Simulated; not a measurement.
# Te10Hf2, r2SCAN: a self-consistent calculation at fixed positions

Program: an electronic-structure code (development build), plane waves with its own PAW datasets. The cell is strained, with displaced atoms. It was generated, and needn't be a real material.

## Input

Lengths are in Å, energies in eV and positions fractional. Keys for the starting density, mixing and convergence are left out.

```yaml
crystal:
  lattice:
    - [3.94715, -0.049201, 0.061848]
    - [2.06328, -7.387821, 0.064686]
    - [-0.213666, 0.063974, -13.733815]
  atoms:
    - { symbol: Te, position: [0.636203, 0.704962, 0.7517] }
    - { symbol: Te, position: [0.388977, 0.332989, 0.235939] }
    - { symbol: Te, position: [0.201817, 0.601594, 0.545774] }
    - { symbol: Te, position: [0.805345, 0.407385, 0.053939] }
    - { symbol: Te, position: [0.728483, 0.444674, 0.435588] }
    - { symbol: Te, position: [0.202855, 0.557182, 0.950496] }
    - { symbol: Hf, position: [0.341894, 0.364237, 0.767406] }
    - { symbol: Hf, position: [0.614179, 0.658539, 0.25019] }
    - { symbol: Te, position: [0.905835, 0.155668, 0.846964] }
    - { symbol: Te, position: [0.116566, 0.860251, 0.343597] }
    - { symbol: Te, position: [0.027704, 0.89318, 0.14891] }
    - { symbol: Te, position: [0.966794, 0.14492, 0.638733] }
kpoints:
  mp_grid: { grid: [5, 3, 2], shift: [0.0, 0.5, 0.5] }
magnetization:
  spin_polarized: false
scf:
  occupations: { method: fermi_dirac }
  lower_state_search: "off"
hamiltonian:
  pseudopotentials: { kind: paw }
  xc: r2scan
basis:
  ecutwfc: 500
```

## Result

- Free energy: -101417.2098 eV per cell, -8451.4341 eV per atom (its zero depends on the PAW datasets)
- Energy extrapolated to zero smearing: -101417.1939 eV per cell
- Valence electrons: 212
- k-points at the start of the run: 15
- Spin: not polarised

Electrons near each atom are the smooth valence density's integral over a sphere (radii in Å: Te 1.40, Hf 1.40). The spheres may overlap, only waves up to 11 Å⁻¹ are summed, and the values aren't ionic charges.

| Atom | Electrons |
|---|---|
| Te 1 | 14.03 |
| Te 2 | 14.11 |
| Te 3 | 14.10 |
| Te 4 | 14.16 |
| Te 5 | 14.15 |
| Te 6 | 14.20 |
| Hf 7 | 23.88 |
| Hf 8 | 24.00 |
| Te 9 | 14.24 |
| Te 10 | 14.30 |
| Te 11 | 14.16 |
| Te 12 | 14.05 |

Long-wave Fourier components of the smooth valence density, as the integral over the cell of the density times exp(-iG·r), in electrons:

| h k l | d, Å | Re | Im |
|---|---|---|---|
| 0 0 1 | 13.728 | 4.02 | -2.98 |
| 0 1 0 | 7.361 | -53.1 | 1.00 |
| 0 0 2 | 6.864 | -47.9 | 3.75 |
| 0 1 -1 | 6.511 | -39.6 | -8.40 |
| 0 1 1 | 6.464 | 34.7 | -10.3 |
| 0 1 -2 | 5.042 | -9.13 | 5.76 |
| 0 1 2 | 4.999 | -8.90 | -11.4 |
| 0 0 3 | 4.576 | -9.76 | 0.92 |
| 0 1 -3 | 3.902 | 19.6 | 3.81 |
| 0 1 3 | 3.871 | -14.1 | 9.06 |
| 1 1 0 | 3.834 | 35.9 | -2.51 |
| 1 0 0 | 3.787 | 6.66 | -2.96 |
| 1 1 -1 | 3.724 | 11.4 | 17.0 |
| 0 2 0 | 3.681 | -7.82 | 5.19 |

This state isn't known to be the ground state.
